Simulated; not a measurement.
# Ba2Gd2Cu2Se6, PBE: a self-consistent calculation at fixed positions

Program: an electronic-structure code (development build), plane waves with its own PAW datasets. The cell is strained, with displaced atoms. It was generated, and needn't be a real material.

## Input

Lengths are in Å, energies in eV and positions fractional. Keys for the starting density, mixing and convergence are left out.

```yaml
crystal:
  lattice:
    - [4.038585, -0.022753, -0.137554]
    - [2.05707, -7.054639, 0.00618]
    - [0.35077, 0.115123, -10.664202]
  atoms:
    - { symbol: Ba, position: [0.764446, 0.500393, 0.741449] }
    - { symbol: Ba, position: [0.163192, 0.487201, 0.248733] }
    - { symbol: Gd, position: [0.030505, 0.014078, 0.005878] }
    - { symbol: Gd, position: [0.002963, 0.003073, 0.499148] }
    - { symbol: Cu, position: [0.463604, 0.0625, 0.751966] }
    - { symbol: Cu, position: [0.463365, 0.954597, 0.254159] }
    - { symbol: Se, position: [0.32084, 0.276052, 0.964365] }
    - { symbol: Se, position: [0.674147, 0.758949, 0.43001] }
    - { symbol: Se, position: [0.638414, 0.697009, 0.05226] }
    - { symbol: Se, position: [0.34572, 0.247637, 0.583789] }
    - { symbol: Se, position: [0.097756, 0.833874, 0.751151] }
    - { symbol: Se, position: [0.915408, 0.116373, 0.224447] }
kpoints:
  mp_grid: { grid: [5, 3, 2], shift: [0.0, 0.5, 0.5] }
magnetization:
  spin_polarized: false
scf:
  occupations: { method: fermi_dirac }
  lower_state_search: "off"
hamiltonian:
  pseudopotentials: { kind: paw }
  xc: pbe
basis:
  ecutwfc: 420
```

## Result

- Free energy: -76630.2621 eV per cell, -6385.8552 eV per atom (its zero depends on the PAW datasets)
- Energy extrapolated to zero smearing: -76629.4099 eV per cell
- Valence electrons: 190
- k-points at the start of the run: 15
- Spin: not polarised

Electrons near each atom are the smooth valence density's integral over a sphere (radii in Å: Ba 1.40, Gd 1.40, Cu 1.40, Se 1.40). The spheres may overlap, only waves up to 11 Å⁻¹ are summed, and the values aren't ionic charges.

| Atom | Electrons |
|---|---|
| Ba 1 | 7.40 |
| Ba 2 | 7.39 |
| Gd 3 | 16.06 |
| Gd 4 | 15.93 |
| Cu 5 | 18.57 |
| Cu 6 | 18.71 |
| Se 7 | 15.13 |
| Se 8 | 15.21 |
| Se 9 | 14.99 |
| Se 10 | 15.28 |
| Se 11 | 15.12 |
| Se 12 | 15.42 |

Long-wave Fourier components of the smooth valence density, as its integral over the cell times exp(-iG·r), in electrons:

| h k l | d, Å | Re | Im |
|---|---|---|---|
| 0 0 1 | 10.644 | 4.33 | -0.87 |
| 0 1 0 | 7.042 | 62.2 | -1.78 |
| 0 1 -1 | 5.933 | -16.0 | -0.39 |
| 0 1 1 | 5.814 | 4.12 | -8.05 |
| 0 0 2 | 5.322 | -6.15 | -8.61 |
| 0 1 -2 | 4.292 | -2.38 | -2.52 |
| 0 1 2 | 4.202 | -25.4 | -2.16 |
| 1 1 0 | 3.888 | -23.4 | -9.29 |
| 1 0 0 | 3.864 | -8.44 | -11.1 |
| 1 1 1 | 3.723 | -15.1 | -8.64 |
| 1 0 1 | 3.717 | 20.0 | -7.18 |
| 1 1 -1 | 3.585 | 24.9 | -5.85 |
| 1 0 -1 | 3.553 | -19.4 | -1.78 |
| 0 0 3 | 3.548 | 8.56 | -5.09 |

This state isn't known to be the ground state.
